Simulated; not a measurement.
# Hg2I4, a composed functional: a self-consistent calculation at fixed positions

Program: an electronic-structure code (development build), plane waves with its own PAW datasets. The cell matches entry 1010063 of the Crystallography Open Database, at 1.011 times its volume per atom.

## Input

Lengths are in Å, energies in eV and positions fractional. Keys for the starting density, mixing and convergence are left out.

```yaml
crystal:
  lattice:
    - [4.37237482, 0.0, 0.0]
    - [0.0, 4.37237482, 0.0]
    - [0.0, 0.0, 12.40361551]
  atoms:
    - { symbol: Hg, position: [0.0, 0.0, 0.0] }
    - { symbol: Hg, position: [0.5, 0.5, 0.5] }
    - { symbol: I, position: [0.0, 0.5, 0.139] }
    - { symbol: I, position: [0.0, 0.5, 0.639] }
    - { symbol: I, position: [0.5, 0.0, 0.361] }
    - { symbol: I, position: [0.5, 0.0, 0.861] }
kpoints:
  mp_grid: { grid: [4, 4, 2], shift: [0.0, 0.0, 0.0] }
magnetization:
  spin_polarized: false
scf:
  occupations: { method: fermi_dirac, width: 0.0398 }
hamiltonian:
  pseudopotentials: { kind: paw }
  xc:
    exchange: { pbe: { weight: 1.0, kappa: 0.84, mu: 0.1853 } }
    correlation: { lda: 1.0 }
total_charge: 2
basis:
  ecutwfc: 420
```

## Result

- Free energy: -57888.1066 eV per cell, -9648.0178 eV per atom (its zero depends on the PAW datasets)
- Energy extrapolated to zero smearing: -57888.0833 eV per cell
- Valence electrons: 106
- k-points at the start of the run: 12
- Spin: not polarised

Electrons near each atom are the smooth valence density's integral over a sphere (radii in Å: Hg 1.40, I 1.40). The spheres may overlap, only waves up to 11 Å⁻¹ are summed, and the values aren't ionic charges.

| Atom | Electrons |
|---|---|
| Hg 1 | 18.50 |
| Hg 2 | 18.50 |
| I 3 | 14.89 |
| I 4 | 14.89 |
| I 5 | 14.89 |
| I 6 | 14.89 |

Long-wave Fourier components of the smooth valence density, as its integral over the cell times exp(-iG·r), in electrons:

| h k l | d, Å | Re | Im |
|---|---|---|---|
| 0 0 2 | 6.202 | 24.9 | 0.00 |
| 0 1 1 | 4.124 | 30.4 | 0.00 |
| 0 1 -1 | 4.124 | 30.4 | 0.00 |
| 1 0 1 | 4.124 | 30.4 | 0.00 |
| 1 0 -1 | 4.124 | 30.4 | 0.00 |
| 0 1 2 | 3.574 | 0.00 | 45.2 |
| 0 1 -2 | 3.574 | 0.00 | -45.2 |
| 1 0 2 | 3.574 | 0.00 | -45.2 |
| 1 0 -2 | 3.574 | 0.00 | 45.2 |
| 0 0 4 | 3.101 | -13.2 | 0.00 |
| 1 1 0 | 3.092 | -15.7 | 0.00 |
| 1 -1 0 | 3.092 | -15.7 | 0.00 |
| 0 1 3 | 3.004 | 25.1 | 0.00 |
| 0 1 -3 | 3.004 | 25.1 | 0.00 |

This state isn't known to be the ground state.
